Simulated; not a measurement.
# Hg8Br8S8Cu8, PBEsol: a self-consistent calculation at fixed positions

Program: an electronic-structure code (development build), plane waves with its own PAW datasets. The cell is a slab in vacuum. It was generated, and needn't be a real material.

## Input

Lengths are in Å, energies in eV and positions fractional. Keys for the starting density, mixing and convergence are left out.

```yaml
crystal:
  lattice:
    - [10.819753, 0.0, 0.0]
    - [-0.310159, -9.161717, 0.0]
    - [0.0, 0.0, 15.540092]
  atoms:
    - { symbol: Hg, position: [0.128606, 0.195876, 0.217879] }
    - { symbol: Hg, position: [0.968319, 0.219909, 0.460491] }
    - { symbol: Hg, position: [0.681383, 0.786303, 0.124153] }
    - { symbol: Hg, position: [0.549683, 0.770592, 0.342965] }
    - { symbol: Br, position: [0.190614, 0.967573, 0.097167] }
    - { symbol: Br, position: [0.051821, 0.96673, 0.326536] }
    - { symbol: Br, position: [0.614019, 0.994577, 0.223729] }
    - { symbol: Br, position: [0.46363, 0.018249, 0.468802] }
    - { symbol: Hg, position: [0.491392, 0.501693, 0.029236] }
    - { symbol: Hg, position: [0.337239, 0.482045, 0.277606] }
    - { symbol: Hg, position: [0.922879, 0.482263, 0.159355] }
    - { symbol: Hg, position: [0.762312, 0.497946, 0.409385] }
    - { symbol: S, position: [0.478466, 0.252596, 0.033576] }
    - { symbol: S, position: [0.3222, 0.256937, 0.253552] }
    - { symbol: S, position: [0.493474, 0.765422, 0.036035] }
    - { symbol: S, position: [0.350815, 0.746474, 0.287116] }
    - { symbol: S, position: [0.893064, 0.771991, 0.150903] }
    - { symbol: S, position: [0.75055, 0.74489, 0.392788] }
    - { symbol: S, position: [0.913394, 0.232259, 0.16522] }
    - { symbol: S, position: [0.782063, 0.239502, 0.411493] }
    - { symbol: Br, position: [0.20829, 0.551116, 0.094161] }
    - { symbol: Br, position: [0.034878, 0.526705, 0.350717] }
    - { symbol: Br, position: [0.625942, 0.480176, 0.220499] }
    - { symbol: Br, position: [0.479096, 0.468741, 0.45595] }
    - { symbol: Cu, position: [0.453221, 0.209879, 0.175518] }
    - { symbol: Cu, position: [0.345355, 0.206292, 0.427596] }
    - { symbol: Cu, position: [0.353988, 0.771741, 0.140449] }
    - { symbol: Cu, position: [0.20172, 0.819588, 0.376584] }
    - { symbol: Cu, position: [0.050753, 0.777498, 0.045596] }
    - { symbol: Cu, position: [0.88592, 0.814688, 0.302659] }
    - { symbol: Cu, position: [0.911884, 0.212318, 0.026275] }
    - { symbol: Cu, position: [0.769617, 0.20633, 0.26341] }
kpoints:
  mp_grid: { grid: [2, 2, 1], shift: [0.5, 0.0, 0.0] }
magnetization:
  spin_polarized: false
scf:
  occupations: { method: gaussian, width: 0.1777 }
  lower_state_search: "off"
hamiltonian:
  pseudopotentials: { kind: paw }
  xc: pbesol
basis:
  ecutwfc: 420
```

## Result

- Free energy: -191021.9405 eV per cell, -5969.4356 eV per atom (its zero depends on the PAW datasets)
- Energy extrapolated to zero smearing: -191021.8552 eV per cell
- Valence electrons: 416
- k-points at the start of the run: 2
- Spin: not polarised

Electrons near each atom are the smooth valence density's integral over a sphere (radii in Å: Hg 1.40, Br 1.40, S 1.32, Cu 1.40). The spheres may overlap, only waves up to 11 Å⁻¹ are summed, and the values aren't ionic charges.

| Atom | Electrons |
|---|---|
| Hg 1 | 18.70 |
| Hg 2 | 18.64 |
| Hg 3 | 18.69 |
| Hg 4 | 18.72 |
| Br 5 | 6.08 |
| Br 6 | 6.21 |
| Br 7 | 6.13 |
| Br 8 | 6.07 |
| Hg 9 | 18.66 |
| Hg 10 | 18.82 |
| Hg 11 | 18.53 |
| Hg 12 | 18.66 |
| S 13 | 5.30 |
| S 14 | 6.17 |
| S 15 | 5.34 |
| S 16 | 5.50 |
| S 17 | 5.32 |
| S 18 | 5.60 |
| S 19 | 5.55 |
| S 20 | 5.51 |
| Br 21 | 6.02 |
| Br 22 | 6.00 |
| Br 23 | 6.02 |
| Br 24 | 5.98 |
| Cu 25 | 18.87 |
| Cu 26 | 18.18 |
| Cu 27 | 18.55 |
| Cu 28 | 18.37 |
| Cu 29 | 18.23 |
| Cu 30 | 18.74 |
| Cu 31 | 18.17 |
| Cu 32 | 18.46 |

Long-wave Fourier components of the smooth valence density, as its integral over the cell times exp(-iG·r), in electrons:

| h k l | d, Å | Re | Im |
|---|---|---|---|
| 0 0 1 | 15.540 | 16.8 | -268 |
| 1 0 0 | 10.814 | -2.26 | 2.74 |
| 0 1 0 | 9.162 | -17.3 | -1.44 |
| 1 0 1 | 8.876 | 0.07 | -0.80 |
| 1 0 -1 | 8.876 | -1.82 | -6.35 |
| 0 1 1 | 7.892 | -1.91 | 29.8 |
| 0 1 -1 | 7.892 | -18.1 | 15.1 |
| 0 0 2 | 7.770 | -13.0 | -2.78 |
| 1 -1 0 | 7.110 | 18.5 | 5.24 |
| 1 1 0 | 6.876 | 23.1 | -31.7 |
| 1 -1 1 | 6.465 | 4.17 | 3.40 |
| 1 -1 -1 | 6.465 | -6.63 | 23.6 |
| 1 0 2 | 6.310 | 0.02 | 2.80 |
| 1 0 -2 | 6.310 | 10.5 | -1.58 |

This state isn't known to be the ground state.
